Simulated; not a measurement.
# HfNi2Sn, a composed functional: a self-consistent calculation at fixed positions

Program: an electronic-structure code (development build), plane waves with its own PAW datasets. The cell is strained, with displaced atoms. It was generated, and needn't be a real material.

## Input

Lengths are in Å, energies in eV and positions fractional. Keys for the starting density, mixing and convergence are left out.

```yaml
crystal:
  lattice:
    - [-0.001796, 3.060094, 3.094065]
    - [3.08629, -0.011474, 3.103742]
    - [3.072515, 3.055997, 0.002302]
  atoms:
    - { symbol: Hf, position: [0.585884, 0.52444, 0.459545] }
    - { symbol: Ni, position: [0.255305, 0.279286, 0.2335] }
    - { symbol: Ni, position: [0.741657, 0.749181, 0.739738] }
    - { symbol: Sn, position: [0.038046, 0.87591, 0.010196] }
kpoints:
  mp_grid: { grid: [5, 5, 5], shift: [0.0, 0.0, 0.5] }
magnetization:
  spin_polarized: false
scf:
  occupations: { method: fermi_dirac }
  lower_state_search: "off"
hamiltonian:
  pseudopotentials: { kind: paw }
  xc:
    exchange: { pbe: { weight: 1.0, kappa: 1.093, mu: 0.2099 } }
    correlation: pbe
basis:
  ecutwfc: 420
```

## Result

- Free energy: -33409.7032 eV per cell, -8352.4258 eV per atom (its zero depends on the PAW datasets)
- Energy extrapolated to zero smearing: -33409.6732 eV per cell
- Valence electrons: 76
- k-points at the start of the run: 63
- Spin: not polarised

Electrons near each atom are the smooth valence density's integral over a sphere (radii in Å: Hf 1.40, Ni 1.38, Sn 1.40). The spheres may overlap, only waves up to 11 Å⁻¹ are summed, and the values aren't ionic charges.

| Atom | Electrons |
|---|---|
| Hf 1 | 24.44 |
| Ni 2 | 18.24 |
| Ni 3 | 18.08 |
| Sn 4 | 12.97 |

Long-wave Fourier components of the smooth valence density, as the integral over the cell of the density times exp(-iG·r), in electrons:

| h k l | d, Å | Re | Im |
|---|---|---|---|
| 0 1 0 | 3.571 | -15.2 | 9.80 |
| 1 0 0 | 3.556 | -8.70 | 7.70 |
| 1 1 1 | 3.553 | -5.66 | 12.5 |
| 0 0 1 | 3.549 | -8.74 | -5.41 |
| 1 1 0 | 3.098 | -6.61 | -4.89 |
| 0 1 1 | 3.080 | -3.67 | 7.45 |
| 1 0 1 | 3.064 | -2.59 | -10.1 |
| 1 2 1 | 2.188 | 34.7 | -3.82 |
| 0 1 -1 | 2.181 | 38.0 | -4.83 |
| 1 0 -1 | 2.180 | 37.3 | -12.1 |
| 1 -1 0 | 2.178 | 37.7 | -7.67 |
| 2 1 1 | 2.176 | 35.1 | -9.29 |
| 1 1 2 | 2.167 | 40.4 | 1.85 |
| 1 2 0 | 1.869 | -1.73 | 12.2 |

This state isn't known to be the ground state. Spin polarisation was switched off, and a magnetic state may lie much lower.
